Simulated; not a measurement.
# Si2GdAg2, r2SCAN: a self-consistent calculation at fixed positions

Program: an electronic-structure code (development build), plane waves with its own PAW datasets. The cell is a known structure type with other elements put in, at an estimated volume. It was generated, and needn't be a real material.

## Input

Lengths are in Å, energies in eV and positions fractional. Keys for the starting density, mixing and convergence are left out.

```yaml
crystal:
  lattice:
    - [0.0, 4.163408, 0.0]
    - [4.163408, 0.0, 0.0]
    - [2.081704, 2.081704, -5.337831]
  atoms:
    - { symbol: Si, position: [0.378, 0.378, 0.244] }
    - { symbol: Si, position: [0.622, 0.622, 0.756] }
    - { symbol: Gd, position: [0.0, 0.0, 0.0] }
    - { symbol: Ag, position: [0.75, 0.25, 0.5] }
    - { symbol: Ag, position: [0.25, 0.75, 0.5] }
kpoints:
  mp_grid: { grid: [5, 5, 4], shift: [0.0, 0.0, 0.5] }
magnetization:
  spin_polarized: false
scf:
  occupations: { method: gaussian, width: 0.0144 }
hamiltonian:
  pseudopotentials: { kind: paw }
  xc: r2scan
basis:
  ecutwfc: 500
```

## Result

- Free energy: -25825.8959 eV per cell, -5165.1792 eV per atom (its zero depends on the PAW datasets)
- Energy extrapolated to zero smearing: -25825.8959 eV per cell
- Valence electrons: 64
- k-points at the start of the run: 50 (the crystal's symmetry wasn't imposed)
- Spin: not polarised

Electrons near each atom are the smooth valence density's integral over a sphere (radii in Å: Si 1.40, Gd 1.40, Ag 1.40). The spheres may overlap, only waves up to 11 Å⁻¹ are summed, and the values aren't ionic charges.

| Atom | Electrons |
|---|---|
| Si 1 | 3.52 |
| Si 2 | 3.52 |
| Gd 3 | 15.80 |
| Ag 4 | 18.42 |
| Ag 5 | 18.42 |

Long-wave Fourier components of the smooth valence density, as its integral over the cell times exp(-iG·r), in electrons:

| h k l | d, Å | Re | Im |
|---|---|---|---|
| 0 0 1 | 5.338 | -18.0 | 0.00 |
| 0 1 0 | 3.879 | 9.90 | 0.00 |
| 0 1 1 | 3.879 | 9.91 | 0.00 |
| 1 0 0 | 3.879 | 9.91 | 0.00 |
| 1 0 1 | 3.879 | 9.91 | 0.00 |
| 1 1 1 | 2.944 | -12.6 | 0.00 |
| 1 -1 0 | 2.944 | -12.6 | 0.00 |
| 0 1 2 | 2.705 | 10.6 | 0.00 |
| 0 1 -1 | 2.705 | 10.6 | 0.00 |
| 1 0 2 | 2.705 | 10.6 | 0.00 |
| 1 0 -1 | 2.705 | 10.6 | 0.00 |
| 0 0 2 | 2.669 | 30.9 | 0.00 |
| 1 1 0 | 2.578 | 31.4 | 0.00 |
| 1 1 2 | 2.578 | 31.4 | 0.00 |

This state isn't known to be the ground state.
